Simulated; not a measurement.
# Yb4Cs4Se11SZn4, PBEsol: a self-consistent calculation at fixed positions

Program: an electronic-structure code (development build), plane waves with its own PAW datasets. The cell is a crystal's, with a point defect. It was generated, and needn't be a real material.

## Input

Lengths are in Å, energies in eV and positions fractional. Keys for the starting density, mixing and convergence are left out.

```yaml
crystal:
  lattice:
    - [8.325176, 0.16733, -0.293607]
    - [1.919645, -8.052096, -0.107826]
    - [4.550926, 0.036534, -11.27148]
  atoms:
    - { symbol: Yb, position: [0.014405, 0.986295, 0.014386] }
    - { symbol: Yb, position: [0.490782, 0.022687, 0.985874] }
    - { symbol: Yb, position: [0.290752, 0.984321, 0.499859] }
    - { symbol: Yb, position: [0.712708, 0.006943, 0.525094] }
    - { symbol: Cs, position: [0.495945, 0.494942, 0.759589] }
    - { symbol: Cs, position: [0.986344, 0.522376, 0.77217] }
    - { symbol: Cs, position: [0.01183, 0.480394, 0.250578] }
    - { symbol: Cs, position: [0.51166, 0.47395, 0.244575] }
    - { symbol: Se, position: [0.220464, 0.233422, 0.95056] }
    - { symbol: Se, position: [0.704385, 0.228634, 0.947567] }
    - { symbol: Se, position: [0.090186, 0.771516, 0.453782] }
    - { symbol: Se, position: [0.601465, 0.765165, 0.443396] }
    - { symbol: Se, position: [0.265232, 0.749453, 0.06191] }
    - { symbol: S, position: [0.776452, 0.775461, 0.053695] }
    - { symbol: Se, position: [0.421394, 0.235128, 0.545046] }
    - { symbol: Se, position: [0.90764, 0.204051, 0.57167] }
    - { symbol: Se, position: [0.149388, 0.883704, 0.758066] }
    - { symbol: Se, position: [0.652836, 0.87408, 0.75519] }
    - { symbol: Se, position: [0.359422, 0.127009, 0.241123] }
    - { symbol: Se, position: [0.847691, 0.098759, 0.247364] }
    - { symbol: Zn, position: [0.361411, 0.082691, 0.748919] }
    - { symbol: Zn, position: [0.839881, 0.098153, 0.762132] }
    - { symbol: Zn, position: [0.143606, 0.943304, 0.227631] }
    - { symbol: Zn, position: [0.65569, 0.929114, 0.275867] }
kpoints:
  mp_grid: { grid: [3, 3, 2], shift: [0.0, 0.5, 0.0] }
magnetization:
  spin_polarized: false
scf:
  occupations: { method: fermi_dirac }
  lower_state_search: "off"
hamiltonian:
  pseudopotentials: { kind: paw }
  xc: pbesol
basis:
  ecutwfc: 420
```

## Result

- Free energy: -150751.1863 eV per cell, -6281.2994 eV per atom (its zero depends on the PAW datasets)
- Energy extrapolated to zero smearing: -150750.7292 eV per cell
- Valence electrons: 362
- k-points at the start of the run: 10
- Spin: not polarised

Electrons near each atom are the smooth valence density's integral over a sphere (radii in Å: Yb 1.40, Cs 1.40, Se 1.40, S 1.32, Zn 1.40). The spheres may overlap, only waves up to 11 Å⁻¹ are summed, and the values aren't ionic charges.

| Atom | Electrons |
|---|---|
| Yb 1 | 22.01 |
| Yb 2 | 22.05 |
| Yb 3 | 22.00 |
| Yb 4 | 22.06 |
| Cs 5 | 6.69 |
| Cs 6 | 6.67 |
| Cs 7 | 6.68 |
| Cs 8 | 6.67 |
| Se 9 | 15.08 |
| Se 10 | 15.13 |
| Se 11 | 14.86 |
| Se 12 | 15.17 |
| Se 13 | 15.04 |
| S 14 | 5.13 |
| Se 15 | 15.08 |
| Se 16 | 15.07 |
| Se 17 | 14.98 |
| Se 18 | 15.04 |
| Se 19 | 14.96 |
| Se 20 | 15.20 |
| Zn 21 | 11.17 |
| Zn 22 | 11.41 |
| Zn 23 | 11.19 |
| Zn 24 | 11.43 |

Long-wave Fourier components of the smooth valence density, as its integral over the cell times exp(-iG·r), in electrons:

| h k l | d, Å | Re | Im |
|---|---|---|---|
| 0 0 1 | 11.104 | -4.13 | 6.95 |
| 0 1 0 | 8.089 | 157 | -12.4 |
| 1 0 1 | 7.798 | 3.18 | -19.7 |
| 1 0 0 | 7.471 | -14.0 | -8.51 |
| 0 1 1 | 6.571 | 11.0 | -10.1 |
| 0 1 -1 | 6.505 | -18.5 | -16.0 |
| 1 1 1 | 6.302 | 15.6 | -5.38 |
| 1 1 0 | 6.099 | 3.24 | 11.0 |
| 1 0 2 | 5.661 | -18.7 | -24.2 |
| 0 0 2 | 5.552 | 39.9 | 0.03 |
| 1 0 -1 | 5.300 | 19.2 | -12.0 |
| 1 -1 1 | 5.111 | 0.03 | -15.8 |
| 1 -1 0 | 5.031 | -17.0 | -8.15 |
| 1 1 2 | 5.019 | 1.31 | -18.3 |

This state isn't known to be the ground state.
